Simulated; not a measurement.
# PtAs, PBEsol: a self-consistent calculation at fixed positions

Program: an electronic-structure code (development build), plane waves with its own PAW datasets. The cell is a known structure type with other elements put in, then strained and with its atoms displaced. It was generated, and needn't be a real material.

## Input

Lengths are in Å, energies in eV and positions fractional. Keys for the starting density, mixing and convergence are left out.

```yaml
crystal:
  lattice:
    - [-0.045163, 2.719465, 2.648365]
    - [2.620053, -0.010458, 2.613659]
    - [2.650666, 2.715373, -0.041071]
  atoms:
    - { symbol: Pt, position: [0.008106, 0.006597, 0.968611] }
    - { symbol: As, position: [0.528015, 0.519128, 0.514868] }
kpoints:
  mp_grid: { grid: [6, 6, 6], shift: [0.0, 0.0, 0.0] }
magnetization:
  spin_polarized: false
scf:
  occupations: { method: fermi_dirac }
  lower_state_search: "off"
hamiltonian:
  pseudopotentials: { kind: paw }
  xc: pbesol
basis:
  ecutwfc: 420
```

## Result

- Free energy: -17196.8960 eV per cell, -8598.4480 eV per atom (its zero depends on the PAW datasets)
- Energy extrapolated to zero smearing: -17196.8748 eV per cell
- Valence electrons: 33
- k-points at the start of the run: 112
- Spin: not polarised

Electrons near each atom are the smooth valence density's integral over a sphere (radii in Å: Pt 1.40, As 1.40). The spheres may overlap, only waves up to 11 Å⁻¹ are summed, and the values aren't ionic charges.

| Atom | Electrons |
|---|---|
| Pt 1 | 16.95 |
| As 2 | 14.05 |

Long-wave Fourier components of the smooth valence density, as its integral over the cell times exp(-iG·r), in electrons:

| h k l | d, Å | Re | Im |
|---|---|---|---|
| 1 0 0 | 3.124 | 1.16 | 1.23 |
| 0 0 1 | 3.118 | 0.83 | 3.18 |
| 0 1 0 | 3.069 | 1.02 | 0.76 |
| 1 1 1 | 3.053 | 1.62 | 5.04 |
| 1 0 1 | 2.723 | 18.7 | -1.02 |
| 0 1 1 | 2.657 | 18.4 | -0.42 |
| 1 1 0 | 2.651 | 18.2 | -3.52 |
| 1 -1 0 | 1.907 | 12.6 | -0.44 |
| 1 0 -1 | 1.904 | 12.4 | -2.00 |
| 0 1 -1 | 1.902 | 12.4 | -1.56 |
| 2 1 1 | 1.897 | 11.5 | -3.30 |
| 1 1 2 | 1.896 | 11.5 | -1.40 |
| 1 2 1 | 1.850 | 11.2 | -2.85 |
| 2 0 1 | 1.640 | -0.99 | 2.82 |

This state isn't known to be the ground state.
